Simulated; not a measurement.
# Mn2Sn2Sr2VF3K, PBE +U: a self-consistent calculation at fixed positions

Program: an electronic-structure code (development build), plane waves with its own PAW datasets. The cell is a stack of two films. It was generated, and needn't be a real material.

## Input

Lengths are in Å, energies in eV and positions fractional. Keys for the starting density, mixing and convergence are left out.

```yaml
crystal:
  lattice:
    - [4.398813, 0.001922, 0.016099]
    - [-0.001922, -4.460109, 0.005141]
    - [0.047353, -0.015122, 13.139628]
  atoms:
    - { symbol: Mn, position: [0.117294, 0.099582, 0.346765], spin: 4.5 }
    - { symbol: Mn, position: [0.625105, 0.575307, 0.339761], spin: -4.5 }
    - { symbol: Sn, position: [0.637109, 0.147005, 0.105513], spin: 0.0 }
    - { symbol: Sn, position: [0.131953, 0.615494, 0.559439], spin: 0.0 }
    - { symbol: Sr, position: [0.611994, 0.150662, 0.488922], spin: 0.0 }
    - { symbol: Sr, position: [0.14851, 0.626411, 0.199266], spin: 0.0 }
    - { symbol: V, position: [0.36182, 0.111642, 0.783192], spin: 2.0 }
    - { symbol: F, position: [0.381046, 0.588614, 0.782296], spin: 0.0 }
    - { symbol: F, position: [0.875157, 0.080003, 0.7748], spin: 0.0 }
    - { symbol: F, position: [0.385287, 0.06716, 0.910379], spin: 0.0 }
    - { symbol: K, position: [0.890125, 0.609506, 0.917932], spin: 0.0 }
kpoints:
  mp_grid: { grid: [4, 4, 2], shift: [0.0, 0.0, 0.0] }
magnetization:
  spin_polarized: true
scf:
  occupations: { method: fermi_dirac }
hamiltonian:
  pseudopotentials: { kind: paw }
  xc: pbe
  hubbard:
    projectors: all-electron-ortho-atomic
    sites:
      - { species: Mn, l: d, u_eff: 4.28 }
      - { species: V, l: d, u_eff: 6.74 }
basis:
  ecutwfc: 420
```

## Result

- Free energy: -33804.0296 eV per cell, -3073.0936 eV per atom (its zero depends on the PAW datasets)
- Energy extrapolated to zero smearing: -33803.9930 eV per cell
- Valence electrons: 121
- k-points at the start of the run: 20
- Spin: collinear
- Total spin moment of the cell: about 3.1 μB

Electrons near each atom are the smooth valence density's integral over a sphere (radii in Å: Mn 1.40, Sn 1.40, Sr 1.40, V 1.40, F 0.96, K 1.40). The spheres may overlap, only waves up to 11 Å⁻¹ are summed, and the values aren't ionic charges. The spin moments are the program's own, from other spheres that don't overlap.

| Atom | Electrons | Spin moment, μB |
|---|---|---|
| Mn 1 | 13.97 | 4.26 |
| Mn 2 | 14.03 | -4.01 |
| Sn 3 | 12.14 | 0.00 |
| Sn 4 | 12.14 | -0.01 |
| Sr 5 | 8.22 | -0.01 |
| Sr 6 | 8.19 | -0.01 |
| V 7 | 12.65 | 1.85 |
| F 8 | 6.70 | 0.01 |
| F 9 | 6.70 | 0.01 |
| F 10 | 6.84 | 0.02 |
| K 11 | 7.83 | 0.00 |

Long-wave Fourier components of the smooth valence density, as its integral over the cell times exp(-iG·r), in electrons:

| h k l | d, Å | Re | Im |
|---|---|---|---|
| 0 0 1 | 13.139 | -6.18 | -3.52 |
| 0 0 2 | 6.570 | -13.5 | 23.3 |
| 0 1 0 | 4.460 | 5.35 | -8.37 |
| 1 0 0 | 4.399 | -6.88 | -7.89 |
| 0 0 3 | 4.380 | -9.74 | -8.68 |
| 0 1 1 | 4.226 | 9.69 | 1.72 |
| 0 1 -1 | 4.220 | 8.50 | -11.7 |
| 1 0 1 | 4.180 | 3.45 | 2.72 |
| 1 0 -1 | 4.162 | -18.5 | 9.01 |
| 0 1 2 | 3.694 | -0.36 | 6.39 |
| 0 1 -2 | 3.686 | -5.70 | -3.85 |
| 1 0 2 | 3.667 | 5.21 | 6.06 |
| 1 0 -2 | 3.643 | 0.15 | 12.9 |
| 0 0 4 | 3.285 | -7.46 | -27.0 |

This state isn't known to be the ground state.
